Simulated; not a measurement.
# Ru2Yb2As4, PBE: a self-consistent calculation at fixed positions

Program: an electronic-structure code (development build), plane waves with its own PAW datasets. The cell is a known structure type with other elements put in, then strained and with its atoms displaced. It was generated, and needn't be a real material.

## Input

Lengths are in Å, energies in eV and positions fractional. Keys for the starting density, mixing and convergence are left out.

```yaml
crystal:
  lattice:
    - [3.925274, -0.000277, -0.000429]
    - [-0.000277, 3.924859, 0.00011]
    - [-0.001087, 0.000279, 9.957194]
  atoms:
    - { symbol: Ru, position: [0.778573, 0.257739, 0.493623] }
    - { symbol: Ru, position: [0.221114, 0.726921, 0.496502] }
    - { symbol: Yb, position: [0.288143, 0.226483, 0.224035] }
    - { symbol: Yb, position: [0.739411, 0.730833, 0.761413] }
    - { symbol: As, position: [0.748982, 0.262199, 0.017811] }
    - { symbol: As, position: [0.222541, 0.78049, 0.0066] }
    - { symbol: As, position: [0.764289, 0.746913, 0.330671] }
    - { symbol: As, position: [0.206871, 0.256567, 0.653445] }
kpoints:
  mp_grid: { grid: [5, 5, 2], shift: [0.5, 0.5, 0.5] }
magnetization:
  spin_polarized: false
scf:
  occupations: { method: fermi_dirac }
  lower_state_search: "off"
hamiltonian:
  pseudopotentials: { kind: paw }
  xc: pbe
basis:
  ecutwfc: 420
```

## Result

- Free energy: -58776.6472 eV per cell, -7347.0809 eV per atom (its zero depends on the PAW datasets)
- Energy extrapolated to zero smearing: -58776.5026 eV per cell
- Valence electrons: 140
- k-points at the start of the run: 25
- Spin: not polarised

Electrons near each atom are the smooth valence density's integral over a sphere (radii in Å: Ru 1.40, Yb 1.40, As 1.40). The spheres may overlap, only waves up to 11 Å⁻¹ are summed, and the values aren't ionic charges.

| Atom | Electrons |
|---|---|
| Ru 1 | 15.37 |
| Ru 2 | 15.34 |
| Yb 3 | 22.17 |
| Yb 4 | 22.04 |
| As 5 | 14.06 |
| As 6 | 14.03 |
| As 7 | 14.36 |
| As 8 | 14.50 |

Long-wave Fourier components of the smooth valence density, as its integral over the cell times exp(-iG·r), in electrons:

| h k l | d, Å | Re | Im |
|---|---|---|---|
| 0 0 1 | 9.957 | -11.6 | -3.67 |
| 0 0 2 | 4.979 | 0.71 | -7.02 |
| 1 0 0 | 3.925 | 4.64 | 1.02 |
| 0 1 0 | 3.925 | -1.16 | -0.26 |
| 1 0 -1 | 3.652 | 10.6 | -5.24 |
| 0 1 1 | 3.651 | -13.6 | -5.71 |
| 1 0 1 | 3.651 | -21.0 | 3.75 |
| 0 1 -1 | 3.651 | 21.8 | 4.27 |
| 0 0 3 | 3.319 | 8.83 | -5.20 |
| 1 0 -2 | 3.083 | 33.0 | -2.57 |
| 0 1 2 | 3.082 | -27.8 | -3.54 |
| 0 1 -2 | 3.082 | 26.1 | -1.65 |
| 1 0 2 | 3.082 | -15.6 | -3.72 |
| 1 -1 0 | 2.776 | 12.4 | -8.23 |

This state isn't known to be the ground state.
